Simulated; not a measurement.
# F4Se2Cl3, PBE: a self-consistent calculation at fixed positions

Program: an electronic-structure code (development build), plane waves with its own PAW datasets. The cell is a known structure type with other elements put in, then strained and with its atoms displaced. It was generated, and needn't be a real material.

## Input

Lengths are in Å, energies in eV and positions fractional. Keys for the starting density, mixing and convergence are left out.

```yaml
crystal:
  lattice:
    - [-0.048984, 4.016652, -0.017007]
    - [3.898591, -0.048984, 0.033032]
    - [1.843891, 2.025492, -9.705118]
  atoms:
    - { symbol: F, position: [0.927125, 0.419805, 0.155999] }
    - { symbol: F, position: [0.450792, 0.968693, 0.149043] }
    - { symbol: F, position: [0.085054, 0.552515, 0.834488] }
    - { symbol: F, position: [0.584858, 0.064615, 0.827549] }
    - { symbol: Se, position: [0.200298, 0.175394, 0.623849] }
    - { symbol: Se, position: [0.845219, 0.770704, 0.396887] }
    - { symbol: Cl, position: [0.014904, 0.003683, 0.013639] }
    - { symbol: Cl, position: [0.324722, 0.350141, 0.320784] }
    - { symbol: Cl, position: [0.643446, 0.699104, 0.693677] }
kpoints:
  mp_grid: { grid: [5, 5, 2], shift: [0.0, 0.0, 0.0] }
magnetization:
  spin_polarized: false
scf:
  occupations: { method: fermi_dirac }
  lower_state_search: "off"
hamiltonian:
  pseudopotentials: { kind: paw }
  xc: pbe
basis:
  ecutwfc: 420
```

## Result

- Free energy: -17394.8646 eV per cell, -1932.7627 eV per atom (its zero depends on the PAW datasets)
- Energy extrapolated to zero smearing: -17394.6561 eV per cell
- Valence electrons: 81
- k-points at the start of the run: 26
- Spin: not polarised

Electrons near each atom are the smooth valence density's integral over a sphere (radii in Å: F 0.96, Se 1.40, Cl 1.28). The spheres may overlap, only waves up to 11 Å⁻¹ are summed, and the values aren't ionic charges.

| Atom | Electrons |
|---|---|
| F 1 | 6.48 |
| F 2 | 6.48 |
| F 3 | 6.50 |
| F 4 | 6.52 |
| Se 5 | 14.41 |
| Se 6 | 14.44 |
| Cl 7 | 5.68 |
| Cl 8 | 5.91 |
| Cl 9 | 5.92 |

Long-wave Fourier components of the smooth valence density, as its integral over the cell times exp(-iG·r), in electrons:

| h k l | d, Å | Re | Im |
|---|---|---|---|
| 0 0 1 | 9.712 | -6.90 | 1.91 |
| 0 0 2 | 4.856 | -9.22 | -1.86 |
| 1 0 1 | 3.939 | 5.86 | -2.00 |
| 1 0 0 | 3.926 | 9.96 | -1.64 |
| 0 1 0 | 3.833 | 7.83 | -0.42 |
| 0 1 1 | 3.809 | 7.71 | 0.23 |
| 1 0 2 | 3.425 | -6.01 | 4.28 |
| 1 0 -1 | 3.400 | -10.5 | 2.92 |
| 0 1 -1 | 3.364 | -6.18 | -5.73 |
| 0 1 2 | 3.315 | -11.0 | -3.25 |
| 0 0 3 | 3.237 | 0.17 | -7.59 |
| 1 -1 0 | 2.832 | 7.66 | -3.58 |
| 1 0 3 | 2.804 | 21.0 | -7.21 |
| 1 0 -2 | 2.781 | 20.2 | -1.54 |

This state isn't known to be the ground state.
